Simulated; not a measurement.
# NaRhRb2F6, r2SCAN +U: a self-consistent calculation at fixed positions

Program: an electronic-structure code (development build), plane waves with its own PAW datasets. The cell matches entry 1539956 of the Crystallography Open Database, at 1.005 times its volume per atom.

## Input

Lengths are in Å, energies in eV and positions fractional. Keys for the starting density, mixing and convergence are left out.

```yaml
crystal:
  lattice:
    - [0.0, 4.252675, 4.252675]
    - [4.252675, 0.0, 4.252675]
    - [4.252675, 4.252675, 0.0]
  atoms:
    - { symbol: Na, position: [0.5, 0.5, 0.5] }
    - { symbol: Rh, position: [0.0, 0.0, 0.0] }
    - { symbol: Rb, position: [0.25, 0.25, 0.25] }
    - { symbol: Rb, position: [0.75, 0.75, 0.75] }
    - { symbol: F, position: [0.766, 0.234, 0.234] }
    - { symbol: F, position: [0.234, 0.766, 0.234] }
    - { symbol: F, position: [0.234, 0.766, 0.766] }
    - { symbol: F, position: [0.766, 0.234, 0.766] }
    - { symbol: F, position: [0.234, 0.234, 0.766] }
    - { symbol: F, position: [0.766, 0.766, 0.234] }
kpoints:
  mp_grid: { grid: [4, 4, 4], shift: [0.0, 0.0, 0.0] }
magnetization:
  spin_polarized: true
scf:
  occupations: { method: gaussian, width: 0.016 }
hamiltonian:
  pseudopotentials: { kind: paw }
  xc: r2scan
  hubbard:
    projectors: all-electron-ortho-atomic
    sites: [{ species: Rh, l: d, u_eff: 3.23 }]
    double_counting: amf
basis:
  ecutwfc: 500
```

## Result

- Free energy: -19329.4282 eV per cell, -1932.9428 eV per atom (its zero depends on the PAW datasets)
- Energy extrapolated to zero smearing: -19329.4282 eV per cell
- Valence electrons: 86
- k-points at the start of the run: 8
- Spin: collinear, with every site's spin moment under 0.01 μB

Electrons near each atom are the smooth valence density's integral over a sphere (radii in Å: Na 1.40, Rh 1.40, Rb 1.40, F 0.96). The spheres may overlap, only waves up to 11 Å⁻¹ are summed, and the values aren't ionic charges.

| Atom | Electrons |
|---|---|
| Na 1 | 8.43 |
| Rh 2 | 16.49 |
| Rb 3 | 7.46 |
| Rb 4 | 7.46 |
| F 5 | 6.75 |
| F 6 | 6.75 |
| F 7 | 6.75 |
| F 8 | 6.75 |
| F 9 | 6.75 |
| F 10 | 6.75 |

Eigenvalues of the Hubbard occupation matrices (spin up; spin down):

- Rh 2 4d: 0.29 0.29 0.99 0.99 0.99; 0.29 0.29 0.99 0.99 0.99

Long-wave Fourier components of the smooth valence density, as its integral over the cell times exp(-iG·r), in electrons:

| h k l | d, Å | Re | Im |
|---|---|---|---|
| 0 0 1 | 4.911 | 9.91 | 0.00 |
| 0 1 0 | 4.911 | 9.91 | 0.00 |
| 1 0 0 | 4.911 | 9.91 | 0.00 |
| 1 1 1 | 4.911 | 9.91 | 0.00 |
| 0 1 1 | 4.253 | 21.5 | 0.00 |
| 1 0 1 | 4.253 | 21.5 | 0.00 |
| 1 1 0 | 4.253 | 21.5 | 0.00 |
| 0 1 -1 | 3.007 | 14.9 | 0.00 |
| 1 0 -1 | 3.007 | 14.9 | 0.00 |
| 1 1 2 | 3.007 | 14.9 | 0.00 |
| 1 2 1 | 3.007 | 14.9 | 0.00 |
| 1 -1 0 | 3.007 | 14.9 | 0.00 |
| 2 1 1 | 3.007 | 14.9 | 0.00 |
| 0 1 2 | 2.564 | 1.91 | 0.00 |

This state isn't known to be the ground state.
